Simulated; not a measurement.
# Bi4Pd2O8, a composed functional: a self-consistent calculation at fixed positions

Program: an electronic-structure code (development build), plane waves with its own PAW datasets. The cell is strained, with displaced atoms. It was generated, and needn't be a real material.

## Input

Lengths are in Å, energies in eV and positions fractional. Keys for the starting density, mixing and convergence are left out.

```yaml
crystal:
  lattice:
    - [0.010359, 0.004973, 5.843132]
    - [4.27834, -4.26328, 2.925496]
    - [4.273355, 4.268654, -2.910379]
  atoms:
    - { symbol: Bi, position: [0.322548, 0.858201, 0.501276] }
    - { symbol: Bi, position: [0.17401, 0.499004, 0.84987] }
    - { symbol: Bi, position: [0.683283, 0.144974, 0.497161] }
    - { symbol: Bi, position: [0.819134, 0.494297, 0.142625] }
    - { symbol: Pd, position: [0.163204, 0.996087, 0.001977] }
    - { symbol: Pd, position: [0.672995, 0.999601, 0.999061] }
    - { symbol: O, position: [0.236685, 0.117584, 0.311587] }
    - { symbol: O, position: [0.353873, 0.693037, 0.10875] }
    - { symbol: O, position: [0.061917, 0.885665, 0.698347] }
    - { symbol: O, position: [0.936517, 0.303461, 0.880028] }
    - { symbol: O, position: [0.760624, 0.690599, 0.897805] }
    - { symbol: O, position: [0.85644, 0.890711, 0.306953] }
    - { symbol: O, position: [0.552557, 0.300643, 0.116278] }
    - { symbol: O, position: [0.430328, 0.114414, 0.696671] }
kpoints:
  mp_grid: { grid: [4, 3, 3], shift: [0.5, 0.0, 0.5] }
magnetization:
  spin_polarized: false
scf:
  occupations: { method: cold, width: 0.1298 }
  lower_state_search: "off"
hamiltonian:
  pseudopotentials: { kind: paw }
  xc: { exchange: r2scan, correlation: pbe }
basis:
  ecutwfc: 500
```

## Result

- Free energy: -68148.7946 eV per cell, -4867.7710 eV per atom (its zero depends on the PAW datasets)
- Energy extrapolated to zero smearing: -68148.7946 eV per cell
- Valence electrons: 144
- k-points at the start of the run: 18
- Spin: not polarised

Electrons near each atom are the smooth valence density's integral over a sphere (radii in Å: Bi 1.40, Pd 1.40, O 0.95). The spheres may overlap, only waves up to 11 Å⁻¹ are summed, and the values aren't ionic charges.

| Atom | Electrons |
|---|---|
| Bi 1 | 12.78 |
| Bi 2 | 12.72 |
| Bi 3 | 12.73 |
| Bi 4 | 12.74 |
| Pd 5 | 17.90 |
| Pd 6 | 17.94 |
| O 7 | 5.73 |
| O 8 | 5.75 |
| O 9 | 5.74 |
| O 10 | 5.73 |
| O 11 | 5.75 |
| O 12 | 5.75 |
| O 13 | 5.73 |
| O 14 | 5.74 |

Long-wave Fourier components of the smooth valence density, as its integral over the cell times exp(-iG·r), in electrons:

| h k l | d, Å | Re | Im |
|---|---|---|---|
| 0 0 1 | 6.045 | 31.7 | 0.21 |
| 0 1 0 | 6.038 | 32.0 | -0.61 |
| 1 1 0 | 4.832 | 1.68 | 0.01 |
| 1 0 0 | 4.826 | 2.02 | 0.28 |
| 1 1 -1 | 4.818 | 0.71 | 1.95 |
| 1 0 -1 | 4.816 | -0.39 | 0.53 |
| 0 1 1 | 4.276 | -8.09 | 0.41 |
| 0 1 -1 | 4.268 | -7.37 | 1.29 |
| 1 1 1 | 3.206 | -15.6 | -9.13 |
| 1 0 1 | 3.203 | 18.2 | 11.0 |
| 1 2 0 | 3.202 | 17.3 | 9.81 |
| 1 2 -1 | 3.196 | -16.0 | -7.79 |
| 1 -1 0 | 3.196 | -16.7 | -9.66 |
| 1 0 -2 | 3.195 | -15.5 | -8.56 |

This state isn't known to be the ground state.
